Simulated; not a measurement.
# Nd2B4Ru4, r2SCAN: a self-consistent calculation at fixed positions

Program: an electronic-structure code (development build), plane waves with its own PAW datasets. The cell is a known structure type with other elements put in, at an estimated volume. It was generated, and needn't be a real material.

## Input

Lengths are in Å, energies in eV and positions fractional. Keys for the starting density, mixing and convergence are left out.

```yaml
crystal:
  lattice:
    - [-3.226204, 4.505126, 0.0]
    - [3.226204, 0.0, 4.987109]
    - [3.226204, 4.505126, 0.0]
  atoms:
    - { symbol: Nd, position: [0.25, 0.5, 0.25] }
    - { symbol: B, position: [0.5719, 0.5, 0.5719] }
    - { symbol: B, position: [0.9281, 0.5, 0.9281] }
    - { symbol: B, position: [0.3134, 0.0, 0.3134] }
    - { symbol: B, position: [0.6866, 0.0, 0.6866] }
    - { symbol: Nd, position: [0.0, 0.0, 0.0] }
    - { symbol: Ru, position: [0.8856, 0.7712, 0.6144] }
    - { symbol: Ru, position: [0.6144, 0.2288, 0.8856] }
    - { symbol: Ru, position: [0.3627, 0.7254, 0.6373] }
    - { symbol: Ru, position: [0.6373, 0.2746, 0.3627] }
kpoints:
  mp_grid: { grid: [4, 4, 4], shift: [0.0, 0.5, 0.0] }
magnetization:
  spin_polarized: false
scf:
  occupations: { method: fermi_dirac }
hamiltonian:
  pseudopotentials: { kind: paw }
  xc: r2scan
basis:
  ecutwfc: 500
```

## Result

- Free energy: -38879.8850 eV per cell, -3887.9885 eV per atom (its zero depends on the PAW datasets)
- Energy extrapolated to zero smearing: -38879.5283 eV per cell
- Valence electrons: 104
- k-points at the start of the run: 32 (the crystal's symmetry wasn't imposed)
- Spin: not polarised

Electrons near each atom are the smooth valence density's integral over a sphere (radii in Å: Nd 1.40, B 1.15, Ru 1.40). The spheres may overlap, only waves up to 11 Å⁻¹ are summed, and the values aren't ionic charges.

| Atom | Electrons |
|---|---|
| Nd 1 | 11.54 |
| B 2 | 3.24 |
| B 3 | 3.24 |
| B 4 | 3.17 |
| B 5 | 3.17 |
| Nd 6 | 11.54 |
| Ru 7 | 15.74 |
| Ru 8 | 15.74 |
| Ru 9 | 15.64 |
| Ru 10 | 15.64 |

Long-wave Fourier components of the smooth valence density, as its integral over the cell times exp(-iG·r), in electrons:

| h k l | d, Å | Re | Im |
|---|---|---|---|
| 0 1 0 | 4.987 | -0.56 | 0.00 |
| 0 0 1 | 4.643 | -8.60 | 9.02 |
| 0 1 1 | 4.643 | -8.60 | -9.02 |
| 1 0 0 | 4.643 | -8.60 | 9.02 |
| 1 -1 0 | 4.643 | -8.60 | -9.02 |
| 1 0 1 | 4.505 | -0.34 | 0.00 |
| 1 1 1 | 3.343 | 4.19 | 0.00 |
| 1 -1 1 | 3.343 | 4.19 | 0.00 |
| 0 1 -1 | 2.808 | 20.5 | -20.0 |
| 0 2 1 | 2.808 | 20.5 | -20.0 |
| 1 1 0 | 2.808 | 20.5 | 20.0 |
| 1 -2 0 | 2.808 | 20.5 | -20.0 |
| 1 0 -1 | 2.709 | 11.0 | 0.00 |
| 1 -2 -1 | 2.709 | 11.0 | 0.00 |

This state isn't known to be the ground state.
